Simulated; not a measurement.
# O8Rb4Li2Co2, LDA +U: a self-consistent calculation at fixed positions

Program: an electronic-structure code (development build), plane waves with its own PAW datasets. The cell is a known structure type with other elements put in, at an estimated volume. It was generated, and needn't be a real material.

## Input

Lengths are in Å, energies in eV and positions fractional. Keys for the starting density, mixing and convergence are left out.

```yaml
crystal:
  lattice:
    - [5.77381542, 0.0, 0.0]
    - [2.88690771, -5.74582523, 0.0]
    - [0.0, 0.0, -7.79106622]
  atoms:
    - { symbol: O, position: [0.1191, 0.2896, 0.7183] }
    - { symbol: O, position: [0.8809, 0.7104, 0.2183] }
    - { symbol: O, position: [0.5913, 0.2896, 0.7183] }
    - { symbol: O, position: [0.4087, 0.7104, 0.2183] }
    - { symbol: Rb, position: [0.395, 0.21, 0.0512] }
    - { symbol: Rb, position: [0.605, 0.79, 0.5512] }
    - { symbol: O, position: [0.366, 0.268, 0.4113] }
    - { symbol: O, position: [0.634, 0.732, 0.9113] }
    - { symbol: Li, position: [0.8011, 0.3978, 0.8284] }
    - { symbol: Li, position: [0.1989, 0.6022, 0.3284] }
    - { symbol: O, position: [0.165, 0.67, 0.5764] }
    - { symbol: O, position: [0.835, 0.33, 0.0764] }
    - { symbol: Rb, position: [0.9383, 0.1234, 0.4068] }
    - { symbol: Rb, position: [0.0617, 0.8766, 0.9068] }
    - { symbol: Co, position: [0.3095, 0.381, 0.6106], spin: 3.0 }
    - { symbol: Co, position: [0.6905, 0.619, 0.1106], spin: 3.0 }
kpoints:
  mp_grid: { grid: [4, 3, 3], shift: [0.0, 0.0, 0.0] }
magnetization:
  spin_polarized: true
scf:
  occupations: { method: tetrahedron }
hamiltonian:
  pseudopotentials: { kind: paw }
  xc: lda
  hubbard:
    projectors: all-electron-ortho-atomic
    sites: [{ species: Co, l: d, u_eff: 4.07 }]
total_charge: 1
basis:
  ecutwfc: 420
```

## Result

- Free energy: -27653.8742 eV per cell, -1728.3671 eV per atom (its zero depends on the PAW datasets)
- Valence electrons: 123
- k-points at the start of the run: 19 (the crystal's symmetry wasn't imposed)
- Spin: collinear
- Total spin moment of the cell: about 1.0 μB

Electrons near each atom are the smooth valence density's integral over a sphere (radii in Å: O 0.95, Rb 1.40, Li 1.40, Co 1.39). The spheres may overlap, only waves up to 11 Å⁻¹ are summed, and the values aren't ionic charges. The spin moments are the program's own, from other spheres that don't overlap.

| Atom | Electrons | Spin moment, μB |
|---|---|---|
| O 1 | 5.58 | 0.04 |
| O 2 | 5.58 | 0.05 |
| O 3 | 5.58 | 0.05 |
| O 4 | 5.58 | 0.05 |
| Rb 5 | 7.44 | 0.00 |
| Rb 6 | 7.45 | 0.00 |
| O 7 | 5.58 | 0.06 |
| O 8 | 5.58 | 0.06 |
| Li 9 | 3.94 | 0.00 |
| Li 10 | 3.93 | 0.00 |
| O 11 | 5.59 | 0.05 |
| O 12 | 5.59 | 0.06 |
| Rb 13 | 7.45 | 0.00 |
| Rb 14 | 7.45 | 0.00 |
| Co 15 | 19.27 | 0.20 |
| Co 16 | 19.27 | 0.21 |

Long-wave Fourier components of the smooth valence density, as its integral over the cell times exp(-iG·r), in electrons:

| h k l | d, Å | Re | Im |
|---|---|---|---|
| 0 1 0 | 5.746 | -25.1 | 0.00 |
| 1 0 0 | 5.159 | -10.5 | 0.01 |
| 1 1 0 | 5.159 | -10.5 | -0.01 |
| 0 1 1 | 4.624 | 16.8 | 14.5 |
| 0 1 -1 | 4.624 | -16.9 | 14.5 |
| 1 0 1 | 4.302 | 14.8 | 26.7 |
| 1 0 -1 | 4.302 | -14.8 | 26.7 |
| 1 1 1 | 4.302 | -14.8 | -26.7 |
| 1 1 -1 | 4.302 | 14.8 | -26.7 |
| 0 0 2 | 3.896 | 7.13 | -27.0 |
| 0 1 2 | 3.224 | 3.96 | 24.9 |
| 0 1 -2 | 3.224 | 3.93 | -24.9 |
| 1 2 0 | 3.192 | 26.5 | -0.01 |
| 1 -1 0 | 3.192 | 26.5 | 0.01 |

This state isn't known to be the ground state.
